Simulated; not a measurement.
# Ta3Se6Pb3Bi2Te2S, r2SCAN: a self-consistent calculation at fixed positions

Program: an electronic-structure code (development build), plane waves with its own PAW datasets. The cell is a stack of two films. It was generated, and needn't be a real material.

## Input

Lengths are in Å, energies in eV and positions fractional. Keys for the starting density, mixing and convergence are left out.

```yaml
crystal:
  lattice:
    - [10.316157, 0.09097, -0.001793]
    - [-0.267336, 3.929042, 0.054107]
    - [-0.002162, 0.171512, 12.20601]
  atoms:
    - { symbol: Ta, position: [0.529692, 0.133052, 0.138472] }
    - { symbol: Ta, position: [0.446264, 0.595385, 0.337308] }
    - { symbol: Ta, position: [0.349735, 0.051842, 0.532418] }
    - { symbol: Se, position: [0.32917, 0.537392, 0.158543] }
    - { symbol: Se, position: [0.242772, 0.986244, 0.366175] }
    - { symbol: Se, position: [0.140088, 0.444507, 0.566908] }
    - { symbol: Se, position: [0.771357, 0.254601, 0.035898] }
    - { symbol: Se, position: [0.672069, 0.728783, 0.235778] }
    - { symbol: Se, position: [0.582654, 0.170396, 0.437806] }
    - { symbol: Pb, position: [0.048907, 0.401888, 0.095283] }
    - { symbol: Pb, position: [0.958393, 0.84646, 0.302312] }
    - { symbol: Pb, position: [0.863631, 0.296525, 0.497778] }
    - { symbol: Bi, position: [0.415833, 0.398512, 0.749195] }
    - { symbol: Bi, position: [0.113672, 0.88501, 0.93701] }
    - { symbol: Te, position: [0.622773, 0.87189, 0.814957] }
    - { symbol: Te, position: [0.906616, 0.387521, 0.860951] }
    - { symbol: S, position: [0.213998, 0.881818, 0.672889] }
kpoints:
  mp_grid: { grid: [2, 5, 2], shift: [0.5, 0.0, 0.5] }
magnetization:
  spin_polarized: false
scf:
  occupations: { method: gaussian, width: 0.297 }
  lower_state_search: "off"
hamiltonian:
  pseudopotentials: { kind: paw }
  xc: r2scan
basis:
  ecutwfc: 500
```

## Result

- Free energy: -138181.0392 eV per cell, -8128.2964 eV per atom (its zero depends on the PAW datasets)
- Energy extrapolated to zero smearing: -138180.8491 eV per cell
- Valence electrons: 245
- k-points at the start of the run: 10
- Spin: not polarised

Electrons near each atom are the smooth valence density's integral over a sphere (radii in Å: Ta 1.40, Se 1.40, Pb 1.40, Bi 1.40, Te 1.40, S 1.32). The spheres may overlap, only waves up to 11 Å⁻¹ are summed, and the values aren't ionic charges.

| Atom | Electrons |
|---|---|
| Ta 1 | 10.87 |
| Ta 2 | 11.11 |
| Ta 3 | 11.30 |
| Se 4 | 15.13 |
| Se 5 | 15.25 |
| Se 6 | 15.06 |
| Se 7 | 15.00 |
| Se 8 | 15.13 |
| Se 9 | 15.14 |
| Pb 10 | 12.10 |
| Pb 11 | 11.95 |
| Pb 12 | 11.90 |
| Bi 13 | 12.79 |
| Bi 14 | 12.90 |
| Te 15 | 14.01 |
| Te 16 | 14.05 |
| S 17 | 5.52 |

Long-wave Fourier components of the smooth valence density, as its integral over the cell times exp(-iG·r), in electrons:

| h k l | d, Å | Re | Im |
|---|---|---|---|
| 0 0 1 | 12.203 | -4.72 | -30.3 |
| 1 0 0 | 10.299 | -10.7 | -9.25 |
| 1 0 1 | 7.876 | 17.9 | 36.9 |
| 1 0 -1 | 7.865 | 13.3 | 12.4 |
| 0 0 2 | 6.101 | 2.54 | 11.4 |
| 1 0 2 | 5.253 | 14.3 | 0.57 |
| 1 0 -2 | 5.246 | 49.1 | -3.16 |
| 2 0 0 | 5.149 | 1.61 | -5.25 |
| 2 0 1 | 4.747 | 4.85 | -3.70 |
| 2 0 -1 | 4.742 | 3.92 | -8.54 |
| 0 0 3 | 4.067 | -27.4 | -8.49 |
| 2 0 2 | 3.938 | -11.9 | 5.50 |
| 2 0 -2 | 3.932 | -11.7 | -18.5 |
| 0 1 0 | 3.930 | -4.52 | -18.2 |

This state isn't known to be the ground state.
